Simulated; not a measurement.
# F6K2Ir, a composed functional: a self-consistent calculation at fixed positions

Program: an electronic-structure code (development build), plane waves with its own PAW datasets. The cell is strained, with displaced atoms. It was generated, and needn't be a real material.

## Input

Lengths are in Å, energies in eV and positions fractional. Keys for the starting density, mixing and convergence are left out.

```yaml
crystal:
  lattice:
    - [5.742082, 0.006081, -0.003825]
    - [-2.865774, 5.180112, -0.134101]
    - [-0.003073, -0.126174, 4.53577]
  atoms:
    - { symbol: F, position: [0.142554, 0.82552, 0.220418] }
    - { symbol: F, position: [0.186181, 0.3422, 0.225258] }
    - { symbol: F, position: [0.656963, 0.857793, 0.233628] }
    - { symbol: F, position: [0.853785, 0.14758, 0.745362] }
    - { symbol: F, position: [0.292728, 0.14164, 0.79532] }
    - { symbol: F, position: [0.822628, 0.691601, 0.810125] }
    - { symbol: K, position: [0.336384, 0.698936, 0.727892] }
    - { symbol: K, position: [0.623126, 0.313355, 0.322681] }
    - { symbol: Ir, position: [0.998332, 0.008882, 0.996765] }
kpoints:
  mp_grid: { grid: [2, 2, 3], shift: [0, 0, 0] }
magnetization:
  spin_polarized: false
scf:
  occupations: { method: fermi_dirac, width: 0.0545 }
hamiltonian:
  pseudopotentials: { kind: paw }
  xc:
    exchange: pbe
    correlation: pbe
    exx: { coeff: 0.335, omega: 0.277 }
basis:
  ecutwfc: 420
```

## Result

The hybrid ran on the mesh above. Its free energy and density were then corrected to a 4×4×4 mesh, by adding the change that a PBE run showed between the two meshes.

- Free energy: -19865.5144 eV per cell, -2207.2794 eV per atom (its zero depends on the PAW datasets)
- Valence electrons: 77
- k-points at the start of the run: 8
- Spin: not polarised

Electrons near each atom are the smooth valence density's integral over a sphere (radii in Å: F 0.96, K 1.40, Ir 1.40). The spheres may overlap, only waves up to 11 Å⁻¹ are summed, and the values aren't ionic charges.

| Atom | Electrons |
|---|---|
| F 1 | 6.77 |
| F 2 | 6.77 |
| F 3 | 6.74 |
| F 4 | 6.82 |
| F 5 | 6.90 |
| F 6 | 6.85 |
| K 7 | 7.82 |
| K 8 | 7.82 |
| Ir 9 | 17.15 |

Long-wave Fourier components of the smooth valence density, as the integral over the cell of the density times exp(-iG·r), in electrons:

| h k l | d, Å | Re | Im |
|---|---|---|---|
| 0 1 0 | 5.177 | 17.9 | 0.74 |
| 1 0 0 | 5.026 | 12.9 | -1.87 |
| 1 -1 0 | 5.017 | 15.7 | 1.68 |
| 0 0 1 | 4.531 | 15.7 | 0.21 |
| 0 1 -1 | 3.505 | 13.9 | 0.14 |
| 1 0 -1 | 3.412 | 14.8 | -4.70 |
| 1 -1 1 | 3.405 | 13.9 | 0.84 |
| 0 1 1 | 3.322 | 11.1 | 4.81 |
| 1 -1 -1 | 3.321 | 15.3 | -1.48 |
| 1 0 1 | 3.321 | 12.8 | 0.84 |
| 1 1 0 | 2.961 | 8.64 | 1.22 |
| 1 -2 0 | 2.956 | 8.57 | 4.54 |
| 2 -1 0 | 2.871 | 8.38 | 1.31 |
| 0 2 0 | 2.589 | -10.4 | 0.08 |

This state isn't known to be the ground state.
